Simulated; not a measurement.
# Ge2SiLi4, a composed functional: a self-consistent calculation at fixed positions

Program: an electronic-structure code (development build), plane waves with its own PAW datasets. The cell is a known structure type with other elements put in, at an estimated volume. It was generated, and needn't be a real material.

## Input

Lengths are in Å, energies in eV and positions fractional. Keys for the starting density, mixing and convergence are left out.

```yaml
crystal:
  lattice:
    - [4.549254, 0.0, 0.0]
    - [-2.274627, 3.939776, 0.0]
    - [-2.274627, 1.313259, 6.228356]
  atoms:
    - { symbol: Ge, position: [0.40695, 0.59305, 0.22085] }
    - { symbol: Ge, position: [0.26645, 0.73355, 0.79935] }
    - { symbol: Si, position: [0.1244, 0.8756, 0.3732] }
    - { symbol: Li, position: [0.836, 0.164, 0.508] }
    - { symbol: Li, position: [0.7006, 0.2994, 0.1018] }
    - { symbol: Li, position: [0.9967, 0.0033, 0.9901] }
    - { symbol: Li, position: [0.541, 0.459, 0.623] }
kpoints:
  mp_grid: { grid: [5, 5, 3], shift: [0.0, 0.0, 0.0] }
magnetization:
  spin_polarized: false
scf:
  occupations: { method: fermi_dirac }
  lower_state_search: "off"
hamiltonian:
  pseudopotentials: { kind: paw }
  xc: { exchange: { pbe: 0.64, slater: 0.36 }, correlation: lda }
basis:
  ecutwfc: 420
```

## Result

- Free energy: -10035.5056 eV per cell, -1433.6437 eV per atom (its zero depends on the PAW datasets)
- Energy extrapolated to zero smearing: -10035.4673 eV per cell
- Valence electrons: 44
- k-points at the start of the run: 24
- Spin: not polarised

Electrons near each atom are the smooth valence density's integral over a sphere (radii in Å: Ge 1.40, Si 1.40, Li 1.40). The spheres may overlap, only waves up to 11 Å⁻¹ are summed, and the values aren't ionic charges.

| Atom | Electrons |
|---|---|
| Ge 1 | 12.91 |
| Ge 2 | 12.85 |
| Si 3 | 3.19 |
| Li 4 | 2.70 |
| Li 5 | 2.70 |
| Li 6 | 2.81 |
| Li 7 | 2.72 |

Long-wave Fourier components of the smooth valence density, as its integral over the cell times exp(-iG·r), in electrons:

| h k l | d, Å | Re | Im |
|---|---|---|---|
| 0 0 1 | 6.228 | 4.29 | -1.92 |
| 1 0 0 | 3.855 | -8.43 | -13.9 |
| 1 -1 -1 | 3.855 | -8.44 | 14.0 |
| 0 1 0 | 3.855 | -8.43 | 13.9 |
| 1 0 -1 | 3.630 | -5.06 | -10.0 |
| 1 -1 0 | 3.630 | -5.04 | 10.0 |
| 0 1 1 | 3.630 | -5.06 | 10.0 |
| 0 0 2 | 3.114 | -13.1 | -0.16 |
| 1 -1 -2 | 3.012 | 3.46 | -1.81 |
| 0 1 -1 | 3.012 | 3.46 | -1.81 |
| 1 0 1 | 3.012 | 3.46 | 1.81 |
| 0 1 2 | 2.711 | 4.09 | -9.06 |
| 1 0 -2 | 2.711 | 4.09 | 9.06 |
| 1 -1 1 | 2.711 | 4.11 | -9.04 |

This state isn't known to be the ground state.
